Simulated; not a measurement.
# DyAs3, HSE06: a self-consistent calculation at fixed positions

Program: an electronic-structure code (development build), plane waves with its own PAW datasets. The cell is a known structure type with other elements put in, at an estimated volume. It was generated, and needn't be a real material.

## Input

Lengths are in Å, energies in eV and positions fractional. Keys for the starting density, mixing and convergence are left out.

```yaml
crystal:
  lattice:
    - [4.40195167, 0.0, 0.0]
    - [0.0, 4.40195167, 0.0]
    - [0.0, 0.0, 4.40195167]
  atoms:
    - { symbol: Dy, position: [0.0, 0.0, 0.0] }
    - { symbol: As, position: [0.0, 0.5, 0.5] }
    - { symbol: As, position: [0.5, 0.0, 0.5] }
    - { symbol: As, position: [0.5, 0.5, 0.0] }
kpoints:
  mp_grid: { grid: [2, 2, 2], shift: [0, 0, 0] }
magnetization:
  spin_polarized: false
scf:
  occupations: { method: fermi_dirac }
hamiltonian:
  pseudopotentials: { kind: paw }
  xc: hse06
basis:
  ecutwfc: 420
```

## Result

The hybrid ran on the mesh above. Its free energy and density were then corrected to a 4×4×4 mesh, by adding the change that a PBE run showed between the two meshes.

- Free energy: -25173.7765 eV per cell, -6293.4441 eV per atom (its zero depends on the PAW datasets)
- Valence electrons: 65
- Spin: not polarised

Electrons near each atom are the smooth valence density's integral over a sphere (radii in Å: Dy 1.40, As 1.40). The spheres may overlap, only waves up to 11 Å⁻¹ are summed, and the values aren't ionic charges.

| Atom | Electrons |
|---|---|
| Dy 1 | 17.90 |
| As 2 | 13.89 |
| As 3 | 13.90 |
| As 4 | 13.89 |

Long-wave Fourier components of the smooth valence density, as its integral over the cell times exp(-iG·r), in electrons:

| h k l | d, Å | Re | Im |
|---|---|---|---|
| 0 0 1 | 4.402 | 3.47 | 0.00 |
| 0 1 0 | 4.402 | 3.55 | 0.00 |
| 1 0 0 | 4.402 | 3.47 | 0.00 |
| 0 1 1 | 3.113 | 2.64 | 0.00 |
| 0 1 -1 | 3.113 | 2.64 | 0.00 |
| 1 0 1 | 3.113 | 2.60 | 0.00 |
| 1 0 -1 | 3.113 | 2.61 | 0.00 |
| 1 1 0 | 3.113 | 2.64 | 0.00 |
| 1 -1 0 | 3.113 | 2.64 | 0.00 |
| 1 1 1 | 2.542 | 37.7 | 0.00 |
| 1 1 -1 | 2.542 | 37.7 | 0.00 |
| 1 -1 1 | 2.542 | 37.7 | 0.00 |
| 1 -1 -1 | 2.542 | 37.7 | 0.00 |
| 0 0 2 | 2.201 | 33.1 | 0.00 |

A later search on this cell and these settings reached a lower state, so the state above isn't the ground state.
